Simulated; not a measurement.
# Ni, PBE: a self-consistent calculation at fixed positions

Program: an electronic-structure code (development build), plane waves with its own PAW datasets. The system is an isolated atom, molecule or cluster in a periodic box.

## Input

Lengths are in Å, energies in eV and positions fractional. Keys for the starting density, mixing and convergence are left out.

```yaml
crystal:
  lattice:
    - [9.44506, 0.0, 0.0]
    - [0.0, 6.821342, 0.0]
    - [0.0, 0.0, 9.594441]
  atoms:
    - { symbol: Ni, position: [0.801253, 0.600988, 0.719327] }
kpoints:
  mp_grid: { grid: [1, 1, 1], shift: [0.0, 0.0, 0.0] }
magnetization:
  spin_polarized: false
scf:
  occupations: { method: fermi_dirac }
  lower_state_search: "off"
hamiltonian:
  pseudopotentials: { kind: paw }
  xc: pbe
basis:
  ecutwfc: 420
```

## Result

- Free energy: -5834.7245 eV per cell, -5834.7245 eV per atom (its zero depends on the PAW datasets)
- Energy extrapolated to zero smearing: -5834.4893 eV per cell
- Valence electrons: 18
- k-points at the start of the run: 1
- Spin: not polarised

Electrons near each atom are the smooth valence density's integral over a sphere (radii in Å: Ni 1.38). The spheres may overlap, only waves up to 11 Å⁻¹ are summed, and the values aren't ionic charges.

| Atom | Electrons |
|---|---|
| Ni 1 | 16.81 |

Long-wave Fourier components of the smooth valence density, as its integral over the cell times exp(-iG·r), in electrons:

| h k l | d, Å | Re | Im |
|---|---|---|---|
| 0 0 1 | 9.594 | -3.33 | 17.1 |
| 1 0 0 | 9.445 | 5.49 | 16.5 |
| 0 1 0 | 6.821 | -13.5 | 9.97 |
| 1 0 1 | 6.731 | -16.7 | 2.17 |
| 1 0 -1 | 6.731 | 14.6 | -8.28 |
| 0 1 1 | 5.559 | -6.98 | -14.8 |
| 0 1 -1 | 5.559 | 12.0 | 11.0 |
| 1 1 0 | 5.530 | -13.3 | -9.39 |
| 1 -1 0 | 5.530 | 5.01 | -15.5 |
| 0 0 2 | 4.797 | -14.7 | -5.96 |
| 1 1 1 | 4.791 | 11.4 | -11.0 |
| 1 1 -1 | 4.791 | -6.48 | 14.5 |
| 1 -1 1 | 4.791 | 13.9 | 7.67 |
| 1 -1 -1 | 4.791 | -15.7 | -1.89 |

This state isn't known to be the ground state.
